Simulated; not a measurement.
# Y2Ge2K2S8, a composed functional: a self-consistent calculation at fixed positions

Program: an electronic-structure code (development build), plane waves with its own PAW datasets. The cell is disordered. It was generated, and needn't be a real material.

## Input

Lengths are in Å, energies in eV and positions fractional. Keys for the starting density, mixing and convergence are left out.

```yaml
crystal:
  lattice:
    - [7.199769, 1.390875, -0.819935]
    - [0.457624, 6.34192, 0.20758]
    - [-0.679577, 1.531768, 8.027899]
  atoms:
    - { symbol: "Y", position: [0.751979, 0.654225, 0.723419] }
    - { symbol: "Y", position: [0.881245, 0.155439, 0.577491] }
    - { symbol: Ge, position: [0.197721, 0.317061, 0.416938] }
    - { symbol: Ge, position: [0.144171, 0.730698, 0.868826] }
    - { symbol: K, position: [0.438715, 0.296988, 0.813058] }
    - { symbol: K, position: [0.195964, 0.991019, 0.162] }
    - { symbol: S, position: [0.697278, 0.299989, 0.195684] }
    - { symbol: S, position: [0.876339, 0.653488, 0.334966] }
    - { symbol: S, position: [0.980562, 0.505519, 0.093525] }
    - { symbol: S, position: [0.133983, 0.709846, 0.540567] }
    - { symbol: S, position: [0.798038, 0.911132, 0.039961] }
    - { symbol: S, position: [0.331917, 0.932496, 0.650479] }
    - { symbol: S, position: [0.459781, 0.523283, 0.429669] }
    - { symbol: S, position: [0.33863, 0.424111, 0.149669] }
kpoints:
  mp_grid: { grid: [3, 3, 3], shift: [0.5, 0.5, 0.5] }
magnetization:
  spin_polarized: false
scf:
  occupations: { method: fermi_dirac }
  lower_state_search: "off"
hamiltonian:
  pseudopotentials: { kind: paw }
  xc:
    exchange: { pbe: { weight: 1.0, kappa: 0.866, mu: 0.1193 } }
    correlation: lda
basis:
  ecutwfc: 420
```

## Result

- Free energy: -26472.3173 eV per cell, -1890.8798 eV per atom (its zero depends on the PAW datasets)
- Energy extrapolated to zero smearing: -26472.1828 eV per cell
- Valence electrons: 116
- k-points at the start of the run: 14
- Spin: not polarised

Electrons near each atom are the smooth valence density's integral over a sphere (radii in Å: Y 1.40, Ge 1.40, K 1.40, S 1.32). The spheres may overlap, only waves up to 11 Å⁻¹ are summed, and the values aren't ionic charges.

| Atom | Electrons |
|---|---|
| Y 1 | 8.72 |
| Y 2 | 8.73 |
| Ge 3 | 12.71 |
| Ge 4 | 12.70 |
| K 5 | 7.90 |
| K 6 | 7.87 |
| S 7 | 5.08 |
| S 8 | 5.17 |
| S 9 | 5.26 |
| S 10 | 5.19 |
| S 11 | 5.11 |
| S 12 | 5.28 |
| S 13 | 5.19 |
| S 14 | 5.24 |

Long-wave Fourier components of the smooth valence density, as the integral over the cell of the density times exp(-iG·r), in electrons:

| h k l | d, Å | Re | Im |
|---|---|---|---|
| 0 0 1 | 7.817 | -6.39 | 2.60 |
| 1 0 0 | 6.960 | 16.0 | -16.9 |
| 0 1 0 | 5.935 | -12.3 | 1.58 |
| 1 0 -1 | 5.882 | 2.89 | 4.96 |
| 0 1 1 | 5.471 | -11.4 | 16.7 |
| 1 1 0 | 5.374 | 1.42 | 13.3 |
| 1 0 1 | 4.708 | -4.32 | -1.29 |
| 1 1 1 | 4.576 | 0.13 | 17.3 |
| 1 1 -1 | 4.294 | 9.29 | 3.89 |
| 0 1 -1 | 4.222 | 18.2 | 7.75 |
| 1 -1 -1 | 4.071 | -16.6 | -7.10 |
| 1 -1 0 | 3.970 | 5.83 | -10.8 |
| 0 0 2 | 3.908 | -1.61 | 1.27 |
| 1 0 -2 | 3.783 | -5.22 | -4.45 |

This state isn't known to be the ground state.
